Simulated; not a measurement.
# Er2H2Ge2Co2, PBE: a self-consistent calculation at fixed positions

Program: an electronic-structure code (development build), plane waves with its own PAW datasets. The cell is a known structure type with other elements put in, at an estimated volume. It was generated, and needn't be a real material.

## Input

Lengths are in Å, energies in eV and positions fractional. Keys for the starting density, mixing and convergence are left out.

```yaml
crystal:
  lattice:
    - [3.91014948, 0.0, 0.0]
    - [0.0, 3.91014948, 0.0]
    - [0.0, 0.0, 7.48638756]
  atoms:
    - { symbol: Er, position: [0.25, 0.25, 0.6709], spin: 1.5 }
    - { symbol: Er, position: [0.75, 0.75, 0.3291], spin: 1.5 }
    - { symbol: H, position: [0.25, 0.75, 0.5] }
    - { symbol: H, position: [0.75, 0.25, 0.5] }
    - { symbol: Ge, position: [0.25, 0.25, 0.1643] }
    - { symbol: Ge, position: [0.75, 0.75, 0.8357] }
    - { symbol: Co, position: [0.75, 0.25, 0.0], spin: 1.5 }
    - { symbol: Co, position: [0.25, 0.75, 0.0], spin: 1.5 }
kpoints:
  mp_grid: { grid: [5, 5, 3], shift: [0.0, 0.0, 0.5] }
magnetization:
  spin_polarized: true
  magnetic_field: -2.64
scf:
  occupations: { method: fermi_dirac }
hamiltonian:
  pseudopotentials: { kind: paw }
  xc: pbe
basis:
  ecutwfc: 420
```

## Result

- Free energy: -43053.5259 eV per cell, -5381.6907 eV per atom (its zero depends on the PAW datasets)
- Energy extrapolated to zero smearing: -43053.3819 eV per cell
- Valence electrons: 108
- k-points at the start of the run: 38 (the crystal's symmetry wasn't imposed)
- Spin: collinear
- Total spin moment of the cell: about -5.1 μB

Electrons near each atom are the smooth valence density's integral over a sphere (radii in Å: Er 1.40, H 0.66, Ge 1.40, Co 1.39). The spheres may overlap, only waves up to 11 Å⁻¹ are summed, and the values aren't ionic charges. The spin moments are the program's own, from other spheres that don't overlap.

| Atom | Electrons | Spin moment, μB |
|---|---|---|
| Er 1 | 19.96 | -2.55 |
| Er 2 | 19.96 | -2.55 |
| H 3 | 0.65 | 0.00 |
| H 4 | 0.65 | 0.00 |
| Ge 5 | 13.43 | 0.00 |
| Ge 6 | 13.43 | 0.00 |
| Co 7 | 17.03 | 0.02 |
| Co 8 | 17.03 | -0.03 |

Long-wave Fourier components of the smooth valence density, as its integral over the cell times exp(-iG·r), in electrons:

| h k l | d, Å | Re | Im |
|---|---|---|---|
| 0 0 1 | 7.486 | 24.4 | 0.00 |
| 0 0 2 | 3.743 | 1.26 | 0.00 |
| 0 1 1 | 3.466 | 9.74 | 0.00 |
| 0 1 -1 | 3.466 | -9.74 | 0.00 |
| 1 0 1 | 3.466 | 9.74 | 0.00 |
| 1 0 -1 | 3.466 | -9.74 | 0.00 |
| 1 1 0 | 2.765 | -20.3 | 0.00 |
| 1 -1 0 | 2.765 | 20.3 | 0.00 |
| 0 1 2 | 2.704 | -38.5 | 0.00 |
| 0 1 -2 | 2.704 | 38.5 | 0.00 |
| 1 0 2 | 2.704 | -38.5 | 0.00 |
| 1 0 -2 | 2.704 | 38.5 | 0.00 |
| 1 1 1 | 2.594 | 25.3 | 0.00 |
| 1 1 -1 | 2.594 | 25.3 | 0.00 |

This state isn't known to be the ground state. An open f shell has many self-consistent states, and a run often ends in a higher one.
